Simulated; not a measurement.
# SmO6Ba2Re, a composed functional: a self-consistent calculation at fixed positions

Program: an electronic-structure code (development build), plane waves with its own PAW datasets. The cell is strained, with displaced atoms. It was generated, and needn't be a real material.

## Input

Lengths are in Å, energies in eV and positions fractional. Keys for the starting density, mixing and convergence are left out.

```yaml
crystal:
  lattice:
    - [-0.011378, 4.356887, 4.356677]
    - [4.333496, -0.008023, 4.353322]
    - [4.323668, 4.343704, 0.001805]
  atoms:
    - { symbol: Sm, position: [0.500341, 0.500905, 0.500215] }
    - { symbol: O, position: [0.750841, 0.247196, 0.256249] }
    - { symbol: O, position: [0.243107, 0.757436, 0.247746] }
    - { symbol: O, position: [0.246493, 0.753515, 0.758296] }
    - { symbol: O, position: [0.747001, 0.242773, 0.76502] }
    - { symbol: O, position: [0.265757, 0.255786, 0.74298] }
    - { symbol: O, position: [0.737266, 0.765663, 0.243478] }
    - { symbol: Ba, position: [0.26467, 0.239565, 0.249718] }
    - { symbol: Ba, position: [0.745035, 0.753221, 0.752558] }
    - { symbol: Re, position: [0.999982, 0.006889, 0.000489] }
kpoints:
  mp_grid: { grid: [4, 4, 4], shift: [0.5, 0.5, 0.0] }
magnetization:
  spin_polarized: false
scf:
  occupations: { method: fermi_dirac }
  lower_state_search: "off"
hamiltonian:
  pseudopotentials: { kind: paw }
  xc:
    exchange: { pbe: { weight: 1.0, kappa: 0.636, mu: 0.1959 } }
    correlation: { pbe: { weight: 1.0, beta: 0.0528 } }
basis:
  ecutwfc: 420
```

## Result

- Free energy: -34315.8811 eV per cell, -3431.5881 eV per atom (its zero depends on the PAW datasets)
- Energy extrapolated to zero smearing: -34315.5299 eV per cell
- Valence electrons: 87
- k-points at the start of the run: 32
- Spin: not polarised

Electrons near each atom are the smooth valence density's integral over a sphere (radii in Å: Sm 1.40, O 0.95, Ba 1.40, Re 1.40). The spheres may overlap, only waves up to 11 Å⁻¹ are summed, and the values aren't ionic charges.

| Atom | Electrons |
|---|---|
| Sm 1 | 14.15 |
| O 2 | 5.61 |
| O 3 | 5.59 |
| O 4 | 5.59 |
| O 5 | 5.60 |
| O 6 | 5.61 |
| O 7 | 5.59 |
| Ba 8 | 7.31 |
| Ba 9 | 7.31 |
| Re 10 | 13.33 |

Long-wave Fourier components of the smooth valence density, as its integral over the cell times exp(-iG·r), in electrons:

| h k l | d, Å | Re | Im |
|---|---|---|---|
| 1 0 0 | 5.031 | -2.24 | 0.06 |
| 0 1 0 | 5.026 | 0.89 | -0.43 |
| 1 1 1 | 5.013 | -0.88 | -0.40 |
| 0 0 1 | 5.011 | 0.04 | -0.05 |
| 1 0 1 | 4.354 | 21.6 | 0.41 |
| 1 1 0 | 4.354 | 21.6 | 0.74 |
| 0 1 1 | 4.334 | 21.6 | -0.95 |
| 2 1 1 | 3.081 | 15.2 | -0.90 |
| 1 -1 0 | 3.079 | 15.0 | 0.15 |
| 0 1 -1 | 3.077 | 15.2 | 0.89 |
| 1 0 -1 | 3.072 | 15.1 | 0.48 |
| 1 2 1 | 3.071 | 15.1 | 0.41 |
| 1 1 2 | 3.064 | 15.0 | 0.66 |
| 2 0 1 | 2.629 | -1.88 | -0.06 |

This state isn't known to be the ground state.
